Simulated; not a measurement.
# Tb2GeS8K2, a composed functional: a self-consistent calculation at fixed positions

Program: an electronic-structure code (development build), plane waves with its own PAW datasets. The cell is a crystal's, with a point defect. It was generated, and needn't be a real material.

## Input

Lengths are in Å, energies in eV and positions fractional. Keys for the starting density, mixing and convergence are left out.

```yaml
crystal:
  lattice:
    - [6.282601, -0.015063, 0.004297]
    - [-0.015468, 6.452913, -0.00326]
    - [-2.580518, 0.002176, 7.971511]
  atoms:
    - { symbol: Tb, position: [0.199286, 0.124972, 0.540672] }
    - { symbol: Tb, position: [0.729602, 0.645544, 0.435031] }
    - { symbol: Ge, position: [0.219089, 0.626438, 0.3459] }
    - { symbol: S, position: [0.056055, 0.845894, 0.335599] }
    - { symbol: S, position: [0.956038, 0.391253, 0.7226] }
    - { symbol: S, position: [0.076149, 0.853332, 0.756392] }
    - { symbol: S, position: [0.974112, 0.31964, 0.253908] }
    - { symbol: S, position: [0.567003, 0.110829, 0.84241] }
    - { symbol: S, position: [0.397854, 0.598527, 0.137996] }
    - { symbol: S, position: [0.558999, 0.055772, 0.401881] }
    - { symbol: S, position: [0.404511, 0.533794, 0.575046] }
    - { symbol: K, position: [0.308933, 0.104785, 0.0714] }
    - { symbol: K, position: [0.721758, 0.625686, 0.917202] }
kpoints:
  mp_grid: { grid: [3, 3, 3], shift: [0.5, 0.0, 0.5] }
magnetization:
  spin_polarized: false
scf:
  occupations: { method: methfessel_paxton, width: 0.0266 }
hamiltonian:
  pseudopotentials: { kind: paw }
  xc: { exchange: r2scan, correlation: pbe }
basis:
  ecutwfc: 500
```

## Result

- Free energy: -34543.4360 eV per cell, -2657.1874 eV per atom (its zero depends on the PAW datasets)
- Energy extrapolated to zero smearing: -34543.4360 eV per cell
- Valence electrons: 118
- k-points at the start of the run: 14
- Spin: not polarised

Electrons near each atom are the smooth valence density's integral over a sphere (radii in Å: Tb 1.40, Ge 1.40, S 1.32, K 1.40). The spheres may overlap, only waves up to 11 Å⁻¹ are summed, and the values aren't ionic charges.

| Atom | Electrons |
|---|---|
| Tb 1 | 16.75 |
| Tb 2 | 16.66 |
| Ge 3 | 14.30 |
| S 4 | 6.30 |
| S 5 | 5.05 |
| S 6 | 5.06 |
| S 7 | 5.31 |
| S 8 | 5.04 |
| S 9 | 5.31 |
| S 10 | 5.18 |
| S 11 | 5.65 |
| K 12 | 7.89 |
| K 13 | 7.85 |

Long-wave Fourier components of the smooth valence density, as its integral over the cell times exp(-iG·r), in electrons:

| h k l | d, Å | Re | Im |
|---|---|---|---|
| 0 0 1 | 7.973 | -32.0 | -12.3 |
| 0 1 0 | 6.453 | -7.06 | 10.4 |
| 1 0 0 | 5.979 | 2.74 | -14.9 |
| 1 0 -1 | 5.697 | -0.82 | 6.90 |
| 0 1 -1 | 5.018 | -8.57 | -14.4 |
| 0 1 1 | 5.013 | 14.4 | 3.05 |
| 1 -1 0 | 4.396 | 14.7 | -14.6 |
| 1 1 0 | 4.375 | -13.0 | -17.5 |
| 1 -1 -1 | 4.279 | -20.3 | -4.55 |
| 1 1 -1 | 4.262 | -2.18 | 10.5 |
| 1 0 1 | 4.203 | -14.4 | 7.71 |
| 0 0 2 | 3.987 | 13.0 | 16.9 |
| 1 0 -2 | 3.919 | 7.67 | 0.06 |
| 1 -1 1 | 3.528 | -4.17 | 6.74 |

This state isn't known to be the ground state.
